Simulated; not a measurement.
# Sr2Rh6C8, PBE: a self-consistent calculation at fixed positions

Program: an electronic-structure code (development build), plane waves with its own PAW datasets. The cell is a known structure type with other elements put in, then strained and with its atoms displaced. It was generated, and needn't be a real material.

## Input

Lengths are in Å, energies in eV and positions fractional. Keys for the starting density, mixing and convergence are left out.

```yaml
crystal:
  lattice:
    - [5.567701, 0.018886, 0.053788]
    - [0.018886, 5.540789, -0.005701]
    - [0.053788, -0.005701, 5.737821]
  atoms:
    - { symbol: Sr, position: [0.991871, 0.98979, 0.997747] }
    - { symbol: Sr, position: [0.499749, 0.498676, 0.493433] }
    - { symbol: Rh, position: [0.247975, 0.00829, 0.495434] }
    - { symbol: Rh, position: [0.498376, 0.75979, 0.007518] }
    - { symbol: Rh, position: [0.756758, 0.998126, 0.502319] }
    - { symbol: Rh, position: [0.514744, 0.253935, 0.995203] }
    - { symbol: Rh, position: [0.995887, 0.486405, 0.754211] }
    - { symbol: Rh, position: [0.007196, 0.495952, 0.260306] }
    - { symbol: C, position: [0.248132, 0.246348, 0.239581] }
    - { symbol: C, position: [0.239379, 0.76097, 0.757808] }
    - { symbol: C, position: [0.748826, 0.752215, 0.25269] }
    - { symbol: C, position: [0.780068, 0.243097, 0.752954] }
    - { symbol: C, position: [0.760458, 0.72938, 0.750242] }
    - { symbol: C, position: [0.757089, 0.255433, 0.230793] }
    - { symbol: C, position: [0.244268, 0.242874, 0.741052] }
    - { symbol: C, position: [0.259876, 0.753276, 0.257591] }
kpoints:
  mp_grid: { grid: [3, 3, 3], shift: [0.0, 0.5, 0.5] }
magnetization:
  spin_polarized: false
scf:
  occupations: { method: fermi_dirac, width: 0.0817 }
  lower_state_search: "off"
hamiltonian:
  pseudopotentials: { kind: paw }
  xc: pbe
basis:
  ecutwfc: 420
```

## Result

- Free energy: -47494.3798 eV per cell, -2968.3987 eV per atom (its zero depends on the PAW datasets)
- Energy extrapolated to zero smearing: -47494.2808 eV per cell
- Valence electrons: 154
- k-points at the start of the run: 14
- Spin: not polarised

Electrons near each atom are the smooth valence density's integral over a sphere (radii in Å: Sr 1.40, Rh 1.40, C 1.06). The spheres may overlap, only waves up to 11 Å⁻¹ are summed, and the values aren't ionic charges.

| Atom | Electrons |
|---|---|
| Sr 1 | 8.76 |
| Sr 2 | 8.62 |
| Rh 3 | 17.05 |
| Rh 4 | 16.90 |
| Rh 5 | 16.83 |
| Rh 6 | 16.88 |
| Rh 7 | 17.33 |
| Rh 8 | 17.03 |
| C 9 | 3.93 |
| C 10 | 3.81 |
| C 11 | 3.91 |
| C 12 | 4.10 |
| C 13 | 3.92 |
| C 14 | 3.93 |
| C 15 | 3.95 |
| C 16 | 3.96 |

Long-wave Fourier components of the smooth valence density, as its integral over the cell times exp(-iG·r), in electrons:

| h k l | d, Å | Re | Im |
|---|---|---|---|
| 0 0 1 | 5.737 | -0.11 | -0.64 |
| 1 0 0 | 5.567 | 1.98 | 1.25 |
| 0 1 0 | 5.541 | 0.79 | -1.81 |
| 1 0 1 | 4.034 | -15.8 | 3.48 |
| 0 1 -1 | 3.990 | -14.0 | 0.29 |
| 0 1 1 | 3.981 | -10.4 | 0.64 |
| 1 0 -1 | 3.958 | -12.8 | 0.07 |
| 1 1 0 | 3.941 | -12.4 | -1.81 |
| 1 -1 0 | 3.914 | -13.3 | 1.41 |
| 1 1 1 | 3.266 | 2.02 | 0.44 |
| 1 -1 1 | 3.256 | -1.93 | -0.23 |
| 1 1 -1 | 3.230 | 1.26 | 0.37 |
| 1 -1 -1 | 3.211 | -3.77 | 0.02 |
| 0 0 2 | 2.869 | 12.0 | 1.77 |

This state isn't known to be the ground state.
